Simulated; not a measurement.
# S11Tl8Ga4Na, a composed functional: a self-consistent calculation at fixed positions

Program: an electronic-structure code (development build), plane waves with its own PAW datasets. The cell is a crystal's, with a point defect. It was generated, and needn't be a real material.

## Input

Lengths are in Å, energies in eV and positions fractional. Keys for the starting density, mixing and convergence are left out.

```yaml
crystal:
  lattice:
    - [-0.003975, 7.439918, -0.00266]
    - [11.181755, -1.86595, -0.002609]
    - [0.504889, 3.722243, -7.139594]
  atoms:
    - { symbol: S, position: [0.033433, 0.157315, 0.008981] }
    - { symbol: S, position: [0.569645, 0.182255, 0.982579] }
    - { symbol: S, position: [0.472646, 0.822266, 0.997448] }
    - { symbol: S, position: [0.95056, 0.821768, 0.057883] }
    - { symbol: Tl, position: [0.389227, 0.032945, 0.773323] }
    - { symbol: Tl, position: [0.922279, 0.019653, 0.756078] }
    - { symbol: Tl, position: [0.127676, 0.988956, 0.282897] }
    - { symbol: Tl, position: [0.618625, 0.976172, 0.228691] }
    - { symbol: Tl, position: [0.237976, 0.670938, 0.807017] }
    - { symbol: Tl, position: [0.784783, 0.684853, 0.771025] }
    - { symbol: Tl, position: [0.213882, 0.331406, 0.249458] }
    - { symbol: Tl, position: [0.708794, 0.331956, 0.22169] }
    - { symbol: Ga, position: [0.211014, 0.275823, 0.699043] }
    - { symbol: Ga, position: [0.696732, 0.313163, 0.735653] }
    - { symbol: Ga, position: [0.285929, 0.704777, 0.312237] }
    - { symbol: Ga, position: [0.785263, 0.675066, 0.267228] }
    - { symbol: S, position: [0.32834, 0.147839, 0.472871] }
    - { symbol: S, position: [0.817348, 0.163522, 0.431734] }
    - { symbol: Na, position: [0.165538, 0.844454, 0.542525] }
    - { symbol: S, position: [0.704131, 0.840766, 0.533116] }
    - { symbol: S, position: [0.00399, 0.446525, 0.689528] }
    - { symbol: S, position: [0.497368, 0.425444, 0.708983] }
    - { symbol: S, position: [0.512567, 0.566148, 0.264339] }
    - { symbol: S, position: [0.032413, 0.567792, 0.277434] }
kpoints:
  mp_grid: { grid: [3, 2, 3], shift: [0.5, 0.0, 0.5] }
magnetization:
  spin_polarized: false
scf:
  occupations: { method: fermi_dirac }
  lower_state_search: "off"
hamiltonian:
  pseudopotentials: { kind: paw }
  xc:
    exchange: { pbe: { weight: 1.0, kappa: 0.718, mu: 0.1143 } }
    correlation: pbesol
basis:
  ecutwfc: 420
```

## Result

- Free energy: -116368.9873 eV per cell, -4848.7078 eV per atom (its zero depends on the PAW datasets)
- Energy extrapolated to zero smearing: -116368.8084 eV per cell
- Valence electrons: 231
- k-points at the start of the run: 10
- Spin: not polarised

Electrons near each atom are the smooth valence density's integral over a sphere (radii in Å: S 1.32, Tl 1.40, Ga 1.40, Na 1.40). The spheres may overlap, only waves up to 11 Å⁻¹ are summed, and the values aren't ionic charges.

| Atom | Electrons |
|---|---|
| S 1 | 5.14 |
| S 2 | 5.24 |
| S 3 | 5.12 |
| S 4 | 5.30 |
| Tl 5 | 11.17 |
| Tl 6 | 11.21 |
| Tl 7 | 11.20 |
| Tl 8 | 11.17 |
| Tl 9 | 11.15 |
| Tl 10 | 11.17 |
| Tl 11 | 11.14 |
| Tl 12 | 11.15 |
| Ga 13 | 11.93 |
| Ga 14 | 12.20 |
| Ga 15 | 12.00 |
| Ga 16 | 12.27 |
| S 17 | 5.27 |
| S 18 | 5.06 |
| Na 19 | 8.48 |
| S 20 | 5.06 |
| S 21 | 5.12 |
| S 22 | 5.25 |
| S 23 | 5.29 |
| S 24 | 5.21 |

Long-wave Fourier components of the smooth valence density, as its integral over the cell times exp(-iG·r), in electrons:

| h k l | d, Å | Re | Im |
|---|---|---|---|
| 0 1 0 | 11.152 | 13.6 | 1.65 |
| 0 0 1 | 7.138 | -8.96 | -1.89 |
| 1 0 1 | 6.559 | -3.19 | 12.7 |
| 1 0 0 | 6.493 | 5.14 | -3.98 |
| 0 1 1 | 6.216 | 16.3 | 3.07 |
| 1 -1 0 | 6.106 | 1.25 | -12.3 |
| 1 -1 1 | 5.962 | 3.44 | 5.97 |
| 0 1 -1 | 5.827 | -13.4 | -3.60 |
| 0 2 0 | 5.576 | -25.1 | -2.08 |
| 1 1 1 | 5.389 | -4.58 | 2.30 |
| 1 1 0 | 5.220 | 3.15 | 0.31 |
| 1 -2 0 | 4.663 | 3.46 | 4.81 |
| 0 2 1 | 4.554 | 0.94 | -9.90 |
| 1 -2 1 | 4.513 | 2.54 | 9.56 |

This state isn't known to be the ground state.
